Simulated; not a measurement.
# Sb6S8Cl2, r2SCAN: a self-consistent calculation at fixed positions

Program: an electronic-structure code (development build), plane waves with its own PAW datasets. The cell is a crystal's, with a point defect. It was generated, and needn't be a real material.

## Input

Lengths are in Å, energies in eV and positions fractional. Keys for the starting density, mixing and convergence are left out.

```yaml
crystal:
  lattice:
    - [0.012818, 3.907012, 0.043896]
    - [9.991029, -1.920433, -0.14047]
    - [-4.490998, 1.822411, -10.195476]
  atoms:
    - { symbol: Sb, position: [0.208991, 0.886517, 0.565657] }
    - { symbol: Sb, position: [0.832305, 0.080459, 0.450531] }
    - { symbol: Sb, position: [0.471811, 0.67434, 0.768579] }
    - { symbol: S, position: [0.547357, 0.335529, 0.24643] }
    - { symbol: Sb, position: [0.790779, 0.66388, 0.089621] }
    - { symbol: Sb, position: [0.145208, 0.300809, 0.894832] }
    - { symbol: S, position: [0.210253, 0.484777, 0.143128] }
    - { symbol: S, position: [0.864159, 0.518636, 0.872668] }
    - { symbol: S, position: [0.366801, 0.838719, 0.025108] }
    - { symbol: S, position: [0.606498, 0.197819, 0.996866] }
    - { symbol: S, position: [0.076655, 0.832252, 0.786518] }
    - { symbol: Sb, position: [0.068197, 0.147785, 0.187841] }
    - { symbol: Cl, position: [0.61895, 0.654804, 0.457704] }
    - { symbol: Cl, position: [0.444937, 0.331927, 0.549798] }
    - { symbol: S, position: [0.243108, 0.90296, 0.334844] }
    - { symbol: S, position: [0.682568, 0.049196, 0.658326] }
kpoints:
  mp_grid: { grid: [5, 2, 2], shift: [0.5, 0.0, 0.0] }
magnetization:
  spin_polarized: false
scf:
  occupations: { method: methfessel_paxton, width: 0.1338 }
  lower_state_search: "off"
hamiltonian:
  pseudopotentials: { kind: paw }
  xc: r2scan
basis:
  ecutwfc: 500
```

## Result

- Free energy: -48409.1954 eV per cell, -3025.5747 eV per atom (its zero depends on the PAW datasets)
- Energy extrapolated to zero smearing: -48409.1966 eV per cell
- Valence electrons: 152
- k-points at the start of the run: 12
- Spin: not polarised

Electrons near each atom are the smooth valence density's integral over a sphere (radii in Å: Sb 1.40, S 1.32, Cl 1.28). The spheres may overlap, only waves up to 11 Å⁻¹ are summed, and the values aren't ionic charges.

| Atom | Electrons |
|---|---|
| Sb 1 | 13.06 |
| Sb 2 | 12.98 |
| Sb 3 | 12.94 |
| S 4 | 5.17 |
| Sb 5 | 12.97 |
| Sb 6 | 12.87 |
| S 7 | 5.17 |
| S 8 | 5.42 |
| S 9 | 5.18 |
| S 10 | 5.24 |
| S 11 | 5.40 |
| Sb 12 | 12.94 |
| Cl 13 | 6.14 |
| Cl 14 | 6.14 |
| S 15 | 5.30 |
| S 16 | 5.50 |

Long-wave Fourier components of the smooth valence density, as its integral over the cell times exp(-iG·r), in electrons:

| h k l | d, Å | Re | Im |
|---|---|---|---|
| 0 0 1 | 10.268 | 5.07 | 2.26 |
| 0 1 0 | 9.198 | 9.49 | 3.14 |
| 0 1 -1 | 8.769 | -12.7 | 1.53 |
| 0 1 1 | 5.812 | -39.8 | -10.5 |
| 0 1 -2 | 5.492 | -2.00 | 3.14 |
| 0 0 2 | 5.134 | 10.4 | -6.60 |
| 0 2 -1 | 4.990 | -6.57 | -1.54 |
| 0 2 0 | 4.599 | -17.6 | -12.4 |
| 0 2 -2 | 4.385 | 8.14 | 9.02 |
| 0 1 2 | 3.882 | 16.4 | -6.37 |
| 1 0 0 | 3.826 | 4.82 | -5.92 |
| 1 -1 1 | 3.800 | -0.98 | -7.11 |
| 0 1 -3 | 3.720 | -24.6 | 1.33 |
| 1 -1 0 | 3.719 | 16.1 | 6.95 |

This state isn't known to be the ground state.
